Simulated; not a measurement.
# Sr2CuF6W, r2SCAN: a self-consistent calculation at fixed positions

Program: an electronic-structure code (development build), plane waves with its own PAW datasets. The cell is a known structure type with other elements put in, at an estimated volume. It was generated, and needn't be a real material.

## Input

Lengths are in Å, energies in eV and positions fractional. Keys for the starting density, mixing and convergence are left out.

```yaml
crystal:
  lattice:
    - [0.0, 5.69172, 0.0]
    - [5.69172, 0.0, 0.0]
    - [2.84586, 2.84586, -4.411372]
  atoms:
    - { symbol: Sr, position: [0.75, 0.25, 0.5] }
    - { symbol: Sr, position: [0.25, 0.75, 0.5] }
    - { symbol: Cu, position: [0.0, 0.0, 0.0] }
    - { symbol: F, position: [0.276, 0.276, 0.448] }
    - { symbol: F, position: [0.724, 0.724, 0.552] }
    - { symbol: W, position: [0.5, 0.5, 0.0] }
    - { symbol: F, position: [0.213, 0.289, 0.0] }
    - { symbol: F, position: [0.289, 0.787, 0.0] }
    - { symbol: F, position: [0.787, 0.711, 0.0] }
    - { symbol: F, position: [0.711, 0.213, 0.0] }
kpoints:
  mp_grid: { grid: [4, 4, 4], shift: [0.0, 0.0, 0.0] }
magnetization:
  spin_polarized: false
scf:
  occupations: { method: cold, width: 0.0112 }
  lower_state_search: "off"
hamiltonian:
  pseudopotentials: { kind: paw }
  xc: r2scan
basis:
  ecutwfc: 500
```

## Result

- Free energy: -28999.2286 eV per cell, -2899.9229 eV per atom (its zero depends on the PAW datasets)
- Energy extrapolated to zero smearing: -28999.2283 eV per cell
- Valence electrons: 95
- k-points at the start of the run: 14
- Spin: not polarised

Electrons near each atom are the smooth valence density's integral over a sphere (radii in Å: Sr 1.40, Cu 1.40, F 0.96, W 1.40). The spheres may overlap, only waves up to 11 Å⁻¹ are summed, and the values aren't ionic charges.

| Atom | Electrons |
|---|---|
| Sr 1 | 7.97 |
| Sr 2 | 7.97 |
| Cu 3 | 18.65 |
| F 4 | 6.78 |
| F 5 | 6.78 |
| W 6 | 13.18 |
| F 7 | 6.79 |
| F 8 | 6.79 |
| F 9 | 6.79 |
| F 10 | 6.79 |

Long-wave Fourier components of the smooth valence density, as its integral over the cell times exp(-iG·r), in electrons:

| h k l | d, Å | Re | Im |
|---|---|---|---|
| 0 1 0 | 4.783 | 4.07 | 0.00 |
| 0 1 1 | 4.783 | 4.07 | 0.00 |
| 1 0 0 | 4.783 | 4.07 | 0.00 |
| 1 0 1 | 4.783 | 4.07 | 0.00 |
| 0 0 1 | 4.411 | 27.1 | 0.00 |
| 1 1 1 | 4.025 | 24.6 | 0.00 |
| 1 -1 0 | 4.025 | 24.6 | 0.00 |
| 1 1 0 | 2.973 | 19.5 | 0.00 |
| 1 1 2 | 2.973 | 19.5 | 0.00 |
| 1 -1 1 | 2.973 | 19.5 | 0.00 |
| 1 -1 -1 | 2.973 | 19.5 | 0.00 |
| 0 2 1 | 2.846 | 21.8 | 0.00 |
| 2 0 1 | 2.846 | 21.8 | 0.00 |
| 0 1 2 | 2.613 | 12.0 | 0.00 |

This state isn't known to be the ground state.
